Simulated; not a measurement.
# La2O2I2, PBE: a self-consistent calculation at fixed positions

Program: an electronic-structure code (development build), plane waves with its own PAW datasets. The cell matches entry 9009171 of the Crystallography Open Database, at 1.008 times its volume per atom.

## Input

Lengths are in Å, energies in eV and positions fractional. Keys for the starting density, mixing and convergence are left out.

```yaml
crystal:
  lattice:
    - [4.155303, 0.0, 0.0]
    - [0.0, 4.155303, 0.0]
    - [0.0, 0.0, 9.150891]
  atoms:
    - { symbol: La, position: [0.0, 0.5, 0.135] }
    - { symbol: La, position: [0.5, 0.0, 0.865] }
    - { symbol: O, position: [0.0, 0.0, 0.0] }
    - { symbol: O, position: [0.5, 0.5, 0.0] }
    - { symbol: I, position: [0.0, 0.5, 0.66] }
    - { symbol: I, position: [0.5, 0.0, 0.34] }
kpoints:
  mp_grid: { grid: [4, 4, 2], shift: [0.0, 0.0, 0.5] }
magnetization:
  spin_polarized: false
scf:
  occupations: { method: cold, width: 0.2482 }
  lower_state_search: "off"
hamiltonian:
  pseudopotentials: { kind: paw }
  xc: pbe
basis:
  ecutwfc: 420
```

## Result

- Free energy: -28672.6007 eV per cell, -4778.7668 eV per atom (its zero depends on the PAW datasets)
- Energy extrapolated to zero smearing: -28672.6007 eV per cell
- Valence electrons: 68
- k-points at the start of the run: 6
- Spin: not polarised

Electrons near each atom are the smooth valence density's integral over a sphere (radii in Å: La 1.40, O 0.95, I 1.40). The spheres may overlap, only waves up to 11 Å⁻¹ are summed, and the values aren't ionic charges.

| Atom | Electrons |
|---|---|
| La 1 | 8.21 |
| La 2 | 8.21 |
| O 3 | 5.68 |
| O 4 | 5.68 |
| I 5 | 15.14 |
| I 6 | 15.14 |

Long-wave Fourier components of the smooth valence density, as its integral over the cell times exp(-iG·r), in electrons:

| h k l | d, Å | Re | Im |
|---|---|---|---|
| 0 0 1 | 9.151 | 7.36 | 0.00 |
| 0 0 2 | 4.575 | -2.10 | 0.00 |
| 0 1 1 | 3.784 | 0.00 | -12.1 |
| 0 1 -1 | 3.784 | 0.00 | 12.1 |
| 1 0 1 | 3.784 | 0.00 | 12.1 |
| 1 0 -1 | 3.784 | 0.00 | -12.1 |
| 0 1 2 | 3.076 | 0.00 | 27.1 |
| 0 1 -2 | 3.076 | 0.00 | -27.1 |
| 1 0 2 | 3.076 | 0.00 | -27.1 |
| 1 0 -2 | 3.076 | 0.00 | 27.1 |
| 0 0 3 | 3.050 | 22.7 | 0.00 |
| 1 1 0 | 2.938 | -18.6 | 0.00 |
| 1 -1 0 | 2.938 | -18.6 | 0.00 |
| 1 1 1 | 2.798 | 14.1 | 0.00 |

This state isn't known to be the ground state.
